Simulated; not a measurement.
# Ir, a composed functional: a self-consistent calculation at fixed positions

Program: an electronic-structure code (development build), plane waves with its own PAW datasets. The system is an isolated atom, molecule or cluster in a periodic box.

## Input

Lengths are in Å, energies in eV and positions fractional. Keys for the starting density, mixing and convergence are left out.

```yaml
crystal:
  lattice:
    - [9.733679, 0.0, 0.0]
    - [0.0, 9.733679, 0.0]
    - [0.0, 0.0, 9.733679]
  atoms:
    - { symbol: Ir, position: [0.5, 0.5, 0.5], spin: 3.0 }
kpoints:
  mp_grid: { grid: [1, 1, 1], shift: [0.0, 0.0, 0.0] }
magnetization:
  spin_polarized: true
scf:
  occupations: { method: fermi_dirac }
hamiltonian:
  pseudopotentials: { kind: paw }
  xc: { exchange: rpbe, correlation: lyp }
basis:
  ecutwfc: 420
```

## Result

- Free energy: -11929.2824 eV per cell, -11929.2824 eV per atom (its zero depends on the PAW datasets)
- Energy extrapolated to zero smearing: -11929.1751 eV per cell
- Valence electrons: 17
- k-points at the start of the run: 1 (the crystal's symmetry wasn't imposed)
- Spin: collinear
- Total spin moment of the cell: about 3.0 μB

Electrons near each atom are the smooth valence density's integral over a sphere (radii in Å: Ir 1.40). The spheres may overlap, only waves up to 11 Å⁻¹ are summed, and the values aren't ionic charges. The spin moments are the program's own, from other spheres that don't overlap.

| Atom | Electrons | Spin moment, μB |
|---|---|---|
| Ir 1 | 15.21 | 3.00 |

Long-wave Fourier components of the smooth valence density, as its integral over the cell times exp(-iG·r), in electrons:

| h k l | d, Å | Re | Im |
|---|---|---|---|
| 0 0 1 | 9.734 | -16.0 | 0.00 |
| 0 1 0 | 9.734 | -16.0 | 0.00 |
| 1 0 0 | 9.734 | -16.0 | 0.00 |
| 0 1 1 | 6.883 | 15.1 | 0.00 |
| 0 1 -1 | 6.883 | 15.1 | 0.00 |
| 1 0 1 | 6.883 | 15.1 | 0.00 |
| 1 0 -1 | 6.883 | 15.1 | 0.00 |
| 1 1 0 | 6.883 | 15.1 | 0.00 |
| 1 -1 0 | 6.883 | 15.1 | 0.00 |
| 1 1 1 | 5.620 | -14.3 | 0.00 |
| 1 1 -1 | 5.620 | -14.3 | 0.00 |
| 1 -1 1 | 5.620 | -14.3 | 0.00 |
| 1 -1 -1 | 5.620 | -14.3 | 0.00 |
| 0 0 2 | 4.867 | 13.5 | 0.00 |

This state isn't known to be the ground state.
